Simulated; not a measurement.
# Ge2Ba2Ag4Se8, r2SCAN: a self-consistent calculation at fixed positions

Program: an electronic-structure code (development build), plane waves with its own PAW datasets. The cell is a slab in vacuum. It was generated, and needn't be a real material.

## Input

Lengths are in Å, energies in eV and positions fractional. Keys for the starting density, mixing and convergence are left out.

```yaml
crystal:
  lattice:
    - [6.311439, 0.0, 0.0]
    - [1.395505, 6.419513, 0.0]
    - [0.0, 0.0, 24.9905499]
  atoms:
    - { symbol: Ge, position: [0.911368, 0.88389, 0.458584] }
    - { symbol: Ge, position: [0.415556, 0.369031, 0.65830186] }
    - { symbol: Ba, position: [0.405775, 0.388887, 0.46251981] }
    - { symbol: Ba, position: [0.913649, 0.87102, 0.65987143] }
    - { symbol: Ag, position: [0.443757, 0.863651, 0.36063147] }
    - { symbol: Ag, position: [0.957112, 0.349552, 0.55938891] }
    - { symbol: Ag, position: [0.877375, 0.433363, 0.36414647] }
    - { symbol: Ag, position: [0.381396, 0.920398, 0.56134197] }
    - { symbol: Se, position: [0.942085, 0.249065, 0.46218893] }
    - { symbol: Se, position: [0.457554, 0.734877, 0.65912737] }
    - { symbol: Se, position: [0.567563, 0.855215, 0.46165528] }
    - { symbol: Se, position: [0.066491, 0.344688, 0.65773172] }
    - { symbol: Se, position: [0.561745, 0.242911, 0.34012857] }
    - { symbol: Se, position: [0.076054, 0.720647, 0.5357299] }
    - { symbol: Se, position: [0.057577, 0.730032, 0.38394942] }
    - { symbol: Se, position: [0.581034, 0.224954, 0.58423911] }
kpoints:
  mp_grid: { grid: [3, 3, 1], shift: [0.0, 0.5, 0.0] }
magnetization:
  spin_polarized: false
scf:
  occupations: { method: fermi_dirac }
  lower_state_search: "off"
hamiltonian:
  pseudopotentials: { kind: paw }
  xc: r2scan
efield:
  axis: 3
  dipole_correction: true
  amplitude: -0.063
basis:
  ecutwfc: 500
```

## Result

- Free energy: -94784.5703 eV per cell, -5924.0356 eV per atom (its zero depends on the PAW datasets)
- Energy extrapolated to zero smearing: -94784.4312 eV per cell
- Valence electrons: 252
- k-points at the start of the run: 5
- Spin: not polarised

Electrons near each atom are the smooth valence density's integral over a sphere (radii in Å: Ge 1.40, Ba 1.40, Ag 1.40, Se 1.40). The spheres may overlap, only waves up to 11 Å⁻¹ are summed, and the values aren't ionic charges.

| Atom | Electrons |
|---|---|
| Ge 1 | 13.36 |
| Ge 2 | 13.14 |
| Ba 3 | 7.35 |
| Ba 4 | 7.30 |
| Ag 5 | 17.86 |
| Ag 6 | 18.08 |
| Ag 7 | 17.99 |
| Ag 8 | 18.01 |
| Se 9 | 15.13 |
| Se 10 | 15.04 |
| Se 11 | 15.21 |
| Se 12 | 15.18 |
| Se 13 | 14.86 |
| Se 14 | 15.16 |
| Se 15 | 15.18 |
| Se 16 | 15.20 |

Long-wave Fourier components of the smooth valence density, as its integral over the cell times exp(-iG·r), in electrons:

| h k l | d, Å | Re | Im |
|---|---|---|---|
| 0 0 1 | 24.991 | -193 | 5.99 |
| 0 0 2 | 12.495 | 63.3 | -3.71 |
| 0 0 3 | 8.330 | 40.5 | -2.54 |
| 0 1 0 | 6.420 | -1.41 | -0.97 |
| 0 0 4 | 6.248 | -57.7 | 0.77 |
| 0 1 1 | 6.218 | 4.47 | -10.2 |
| 0 1 -1 | 6.218 | -14.4 | 5.46 |
| 1 0 0 | 6.167 | -0.23 | 1.02 |
| 1 0 1 | 5.988 | 12.2 | -5.56 |
| 1 0 -1 | 5.988 | -27.7 | 0.09 |
| 0 1 2 | 5.710 | -0.89 | 16.7 |
| 0 1 -2 | 5.710 | 36.7 | 0.56 |
| 1 0 2 | 5.530 | -1.82 | 14.1 |
| 1 0 -2 | 5.530 | 48.1 | -2.16 |

This state isn't known to be the ground state.
